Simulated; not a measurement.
# La2O2F2Y4Cu4Mg2, r2SCAN: a self-consistent calculation at fixed positions

Program: an electronic-structure code (development build), plane waves with its own PAW datasets. The cell is a stack of two films. It was generated, and needn't be a real material.

## Input

Lengths are in Å, energies in eV and positions fractional. Keys for the starting density, mixing and convergence are left out.

```yaml
crystal:
  lattice:
    - [3.865789, -0.002745, -0.007278]
    - [0.005175, -7.291012, -0.010995]
    - [-0.021417, 0.017161, 11.36428]
  atoms:
    - { symbol: La, position: [0.543336, 0.795331, 0.172333] }
    - { symbol: La, position: [0.084417, 0.331996, 0.146963] }
    - { symbol: O, position: [0.117341, 0.953179, 0.080182] }
    - { symbol: O, position: [0.578264, 0.141419, 0.229426] }
    - { symbol: F, position: [0.08226, 0.630803, 0.202597] }
    - { symbol: F, position: [0.518714, 0.473047, 0.047755] }
    - { symbol: "Y", position: [0.293403, 0.552014, 0.774755] }
    - { symbol: "Y", position: [0.294724, 0.082141, 0.900057] }
    - { symbol: "Y", position: [0.29223, 0.21115, 0.573506] }
    - { symbol: "Y", position: [0.322359, 0.706791, 0.47874] }
    - { symbol: Cu, position: [0.85476, 0.769401, 0.919816] }
    - { symbol: Cu, position: [0.772095, 0.249548, 0.777395] }
    - { symbol: Cu, position: [0.860458, 0.050732, 0.443764] }
    - { symbol: Cu, position: [0.874005, 0.516495, 0.600362] }
    - { symbol: Mg, position: [0.807214, 0.871831, 0.705032] }
    - { symbol: Mg, position: [0.797234, 0.396698, 0.360766] }
kpoints:
  mp_grid: { grid: [5, 3, 2], shift: [0.0, 0.0, 0.0] }
magnetization:
  spin_polarized: false
scf:
  occupations: { method: fermi_dirac }
  lower_state_search: "off"
hamiltonian:
  pseudopotentials: { kind: paw }
  xc: r2scan
basis:
  ecutwfc: 500
```

## Result

- Free energy: -61109.5742 eV per cell, -3819.3484 eV per atom (its zero depends on the PAW datasets)
- Energy extrapolated to zero smearing: -61109.4227 eV per cell
- Valence electrons: 188
- k-points at the start of the run: 16
- Spin: not polarised

Electrons near each atom are the smooth valence density's integral over a sphere (radii in Å: La 1.40, O 0.95, F 0.96, Y 1.40, Cu 1.40, Mg 1.40). The spheres may overlap, only waves up to 11 Å⁻¹ are summed, and the values aren't ionic charges.

| Atom | Electrons |
|---|---|
| La 1 | 8.28 |
| La 2 | 8.27 |
| O 3 | 5.65 |
| O 4 | 5.56 |
| F 5 | 6.84 |
| F 6 | 6.73 |
| Y 7 | 8.91 |
| Y 8 | 8.90 |
| Y 9 | 8.91 |
| Y 10 | 8.86 |
| Cu 11 | 18.41 |
| Cu 12 | 18.61 |
| Cu 13 | 18.43 |
| Cu 14 | 18.74 |
| Mg 15 | 9.02 |
| Mg 16 | 9.02 |

Long-wave Fourier components of the smooth valence density, as its integral over the cell times exp(-iG·r), in electrons:

| h k l | d, Å | Re | Im |
|---|---|---|---|
| 0 0 1 | 11.364 | -6.12 | 19.0 |
| 0 1 0 | 7.291 | -4.38 | -2.85 |
| 0 1 -1 | 6.145 | 2.73 | 19.5 |
| 0 1 1 | 6.128 | 7.18 | 9.52 |
| 0 0 2 | 5.682 | 1.24 | -2.18 |
| 0 1 -2 | 4.488 | 8.04 | -8.16 |
| 0 1 2 | 4.475 | 11.7 | 37.0 |
| 1 0 0 | 3.866 | 28.3 | 37.4 |
| 0 0 3 | 3.788 | -22.9 | -4.17 |
| 1 0 -1 | 3.664 | 5.93 | -20.1 |
| 1 0 1 | 3.656 | -26.6 | -3.99 |
| 0 2 0 | 3.646 | -2.78 | -8.04 |
| 0 2 -1 | 3.474 | -22.9 | 25.9 |
| 0 2 1 | 3.468 | -22.6 | 3.04 |

This state isn't known to be the ground state.
